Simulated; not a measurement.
# S2O4, a composed functional: a self-consistent calculation at fixed positions

Program: an electronic-structure code (development build), plane waves with its own PAW datasets. The cell is a known structure type with other elements put in, at an estimated volume, with no exact symmetry. It was generated, and needn't be a real material.

## Input

Lengths are in Å, energies in eV and positions fractional. Keys for the starting density, mixing and convergence are left out.

```yaml
crystal:
  lattice:
    - [-6.16860007, -0.10511874, 0.09372177]
    - [-0.09883504, -2.96427104, 3.15191976]
    - [0.0040328, 2.95326825, 3.14127477]
  atoms:
    - { symbol: S, position: [0.000278, 0.996987, 0.993051] }
    - { symbol: S, position: [0.487138, 0.498621, 0.521507] }
    - { symbol: O, position: [0.857758, 0.962338, 0.272887] }
    - { symbol: O, position: [0.160104, 0.273682, 0.975616] }
    - { symbol: O, position: [0.631313, 0.480377, 0.76549] }
    - { symbol: O, position: [0.351891, 0.770111, 0.46907] }
kpoints:
  mp_grid: { grid: [3, 4, 4], shift: [0.0, 0.5, 0.5] }
magnetization:
  spin_polarized: false
scf:
  occupations: { method: cold, width: 0.1852 }
  lower_state_search: "off"
hamiltonian:
  pseudopotentials: { kind: paw }
  xc:
    exchange: { pbe: { weight: 1.0, kappa: 1.131, mu: 0.1033 } }
    correlation: pbe
basis:
  ecutwfc: 420
```

## Result

- Free energy: -3984.1605 eV per cell, -664.0268 eV per atom (its zero depends on the PAW datasets)
- Energy extrapolated to zero smearing: -3984.1605 eV per cell
- Valence electrons: 36
- k-points at the start of the run: 24
- Spin: not polarised

Electrons near each atom are the smooth valence density's integral over a sphere (radii in Å: S 1.32, O 0.95). The spheres may overlap, only waves up to 11 Å⁻¹ are summed, and the values aren't ionic charges.

| Atom | Electrons |
|---|---|
| S 1 | 6.80 |
| S 2 | 8.30 |
| O 3 | 5.74 |
| O 4 | 5.63 |
| O 5 | 5.97 |
| O 6 | 5.90 |

Long-wave Fourier components of the smooth valence density, as its integral over the cell times exp(-iG·r), in electrons:

| h k l | d, Å | Re | Im |
|---|---|---|---|
| 1 0 0 | 6.164 | -0.66 | -1.16 |
| 0 1 0 | 4.315 | -0.24 | 0.59 |
| 0 0 1 | 4.303 | -0.25 | 0.46 |
| 1 1 0 | 3.614 | 10.9 | -3.70 |
| 1 0 -1 | 3.536 | 10.5 | 5.34 |
| 1 0 1 | 3.521 | 10.6 | -5.59 |
| 1 -1 0 | 3.461 | 11.8 | 4.52 |
| 0 1 1 | 3.146 | 5.83 | -18.0 |
| 2 0 0 | 3.082 | 0.46 | 0.55 |
| 0 1 -1 | 2.958 | -0.58 | 0.30 |
| 1 1 1 | 2.837 | -0.57 | 0.87 |
| 1 -1 -1 | 2.768 | 0.53 | -0.92 |
| 1 1 -1 | 2.703 | -12.6 | -0.42 |
| 1 -1 1 | 2.631 | 11.9 | 0.50 |

This state isn't known to be the ground state.
